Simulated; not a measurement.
# Cl6Ru2, PBEsol: a self-consistent calculation at fixed positions

Program: an electronic-structure code (development build), plane waves with its own PAW datasets. The cell is strained, with displaced atoms. It was generated, and needn't be a real material.

## Input

Lengths are in Å, energies in eV and positions fractional. Keys for the starting density, mixing and convergence are left out.

```yaml
crystal:
  lattice:
    - [5.950166, 0.04911, -0.042742]
    - [-2.932553, 5.199959, 0.145369]
    - [-0.039448, 0.132147, 5.464865]
  atoms:
    - { symbol: Cl, position: [0.331332, 0.013118, 0.241261] }
    - { symbol: Cl, position: [0.298157, 0.329471, 0.759083] }
    - { symbol: Cl, position: [0.003455, 0.313114, 0.230841] }
    - { symbol: Cl, position: [0.713025, 0.016799, 0.757078] }
    - { symbol: Cl, position: [0.702144, 0.732502, 0.217062] }
    - { symbol: Cl, position: [0.012198, 0.66106, 0.723774] }
    - { symbol: Ru, position: [0.995692, 0.005148, 0.000257], spin: 2, spin_axis: [-0.00722, 0.02417, 0.99968] }
    - { symbol: Ru, position: [0.030174, 0.014104, 0.48093], spin: -2, spin_axis: [-0.00722, 0.02417, 0.99968] }
kpoints:
  mp_grid: { grid: [4, 4, 4], shift: [0.5, 0.5, 0.5] }
magnetization:
  noncollinear: true
  spin_orbit: false
scf:
  occupations: { method: fermi_dirac, width: 0.0118 }
hamiltonian:
  pseudopotentials: { kind: paw }
  xc: pbesol
basis:
  ecutwfc: 420
```

## Result

- Free energy: -18000.7899 eV per cell, -2250.0987 eV per atom (its zero depends on the PAW datasets)
- Energy extrapolated to zero smearing: -18000.7890 eV per cell
- Valence electrons: 74
- k-points at the start of the run: 32
- Spin: spinor wavefunctions
- Total spin moment of the cell: about (0.0, 0.0, 1.0) μB

Electrons near each atom are the smooth valence density's integral over a sphere (radii in Å: Cl 1.28, Ru 1.40). The spheres may overlap, only waves up to 11 Å⁻¹ are summed, and the values aren't ionic charges. The spin moments are the program's own, under a smooth weight round each atom that overlaps its neighbours', so an atom can show some of a neighbour's spin and they needn't add up to the total.

| Atom | Electrons | Spin moment (x, y, z), μB |
|---|---|---|
| Cl 1 | 6.32 | 0.00, 0.00, 0.06 |
| Cl 2 | 6.29 | 0.00, 0.00, 0.06 |
| Cl 3 | 6.34 | 0.00, 0.00, 0.03 |
| Cl 4 | 6.36 | 0.00, 0.00, 0.04 |
| Cl 5 | 6.49 | 0.00, 0.00, 0.08 |
| Cl 6 | 6.17 | 0.00, 0.00, 0.03 |
| Ru 7 | 15.90 | 0.00, 0.01, 0.31 |
| Ru 8 | 15.44 | 0.00, 0.01, 0.25 |

Long-wave Fourier components of the smooth valence density, as the integral over the cell of the density times exp(-iG·r), in electrons:

| h k l | d, Å | Re | Im |
|---|---|---|---|
| 0 0 1 | 5.460 | 1.87 | -1.49 |
| 0 1 0 | 5.219 | 29.0 | -2.39 |
| 1 0 0 | 5.207 | 29.9 | -2.13 |
| 1 -1 0 | 5.131 | 27.6 | 2.36 |
| 0 1 1 | 3.867 | 0.94 | -3.64 |
| 1 -1 -1 | 3.809 | 2.12 | 5.07 |
| 1 0 1 | 3.789 | -0.26 | 2.83 |
| 1 0 -1 | 3.748 | -0.59 | 3.34 |
| 0 1 -1 | 3.685 | 0.15 | 3.81 |
| 1 -1 1 | 3.673 | 0.57 | 1.12 |
| 1 1 0 | 3.026 | 7.98 | -1.10 |
| 1 -2 0 | 2.982 | 10.8 | 0.83 |
| 2 -1 0 | 2.974 | 8.41 | -0.66 |
| 0 0 2 | 2.730 | -0.24 | -0.57 |

This state isn't known to be the ground state.
